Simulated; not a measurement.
# Bi2Zn2O2S2La2Cu2, PBE: a self-consistent calculation at fixed positions

Program: an electronic-structure code (development build), plane waves with its own PAW datasets. The cell is a stack of two films. It was generated, and needn't be a real material.

## Input

Lengths are in Å, energies in eV and positions fractional. Keys for the starting density, mixing and convergence are left out.

```yaml
crystal:
  lattice:
    - [4.309836, -0.005319, 0.01771]
    - [-0.009862, 8.064636, -0.012635]
    - [0.034677, -0.013343, 8.41875]
  atoms:
    - { symbol: Bi, position: [0.198151, 0.260913, 0.150397] }
    - { symbol: Bi, position: [0.680882, 0.7579, 0.315761] }
    - { symbol: Zn, position: [0.170768, 0.888653, 0.151888] }
    - { symbol: Zn, position: [0.675222, 0.379163, 0.325896] }
    - { symbol: O, position: [0.656966, 0.14024, 0.613265] }
    - { symbol: O, position: [0.155127, 0.125259, 0.865218] }
    - { symbol: S, position: [0.20657, 0.80446, 0.625032] }
    - { symbol: S, position: [0.701637, 0.483109, 0.864865] }
    - { symbol: La, position: [0.186091, 0.302523, 0.624284] }
    - { symbol: La, position: [0.687177, 0.989471, 0.853082] }
    - { symbol: Cu, position: [0.692974, 0.645002, 0.623988] }
    - { symbol: Cu, position: [0.192755, 0.635009, 0.855646] }
kpoints:
  mp_grid: { grid: [4, 3, 2], shift: [0.5, 0.5, 0.5] }
magnetization:
  spin_polarized: false
scf:
  occupations: { method: fermi_dirac }
  lower_state_search: "off"
hamiltonian:
  pseudopotentials: { kind: paw }
  xc: pbe
basis:
  ecutwfc: 420
```

## Result

- Free energy: -60125.9197 eV per cell, -5010.4933 eV per atom (its zero depends on the PAW datasets)
- Energy extrapolated to zero smearing: -60125.7963 eV per cell
- Valence electrons: 138
- k-points at the start of the run: 12
- Spin: not polarised

Electrons near each atom are the smooth valence density's integral over a sphere (radii in Å: Bi 1.40, Zn 1.40, O 0.95, S 1.32, La 1.40, Cu 1.40). The spheres may overlap, only waves up to 11 Å⁻¹ are summed, and the values aren't ionic charges.

| Atom | Electrons |
|---|---|
| Bi 1 | 12.76 |
| Bi 2 | 12.75 |
| Zn 3 | 11.11 |
| Zn 4 | 11.09 |
| O 5 | 5.56 |
| O 6 | 5.60 |
| S 7 | 5.24 |
| S 8 | 5.25 |
| La 9 | 8.10 |
| La 10 | 8.20 |
| Cu 11 | 18.42 |
| Cu 12 | 18.36 |

Long-wave Fourier components of the smooth valence density, as its integral over the cell times exp(-iG·r), in electrons:

| h k l | d, Å | Re | Im |
|---|---|---|---|
| 0 0 1 | 8.418 | 0.29 | 14.6 |
| 0 1 0 | 8.065 | -12.4 | 15.2 |
| 0 1 -1 | 5.833 | 21.9 | 5.11 |
| 0 1 1 | 5.814 | -1.60 | -12.6 |
| 1 0 0 | 4.310 | -0.87 | -0.23 |
| 0 0 2 | 4.209 | -25.2 | -4.24 |
| 0 2 0 | 4.032 | -23.1 | -13.0 |
| 1 0 1 | 3.849 | 17.6 | -30.2 |
| 1 0 -1 | 3.824 | 13.0 | -33.8 |
| 1 -1 0 | 3.805 | 13.3 | -6.19 |
| 1 1 0 | 3.797 | -4.04 | -11.3 |
| 0 1 -2 | 3.736 | 9.12 | 4.54 |
| 0 1 2 | 3.727 | -3.58 | -13.7 |
| 0 2 -1 | 3.641 | -31.0 | -11.2 |

This state isn't known to be the ground state.
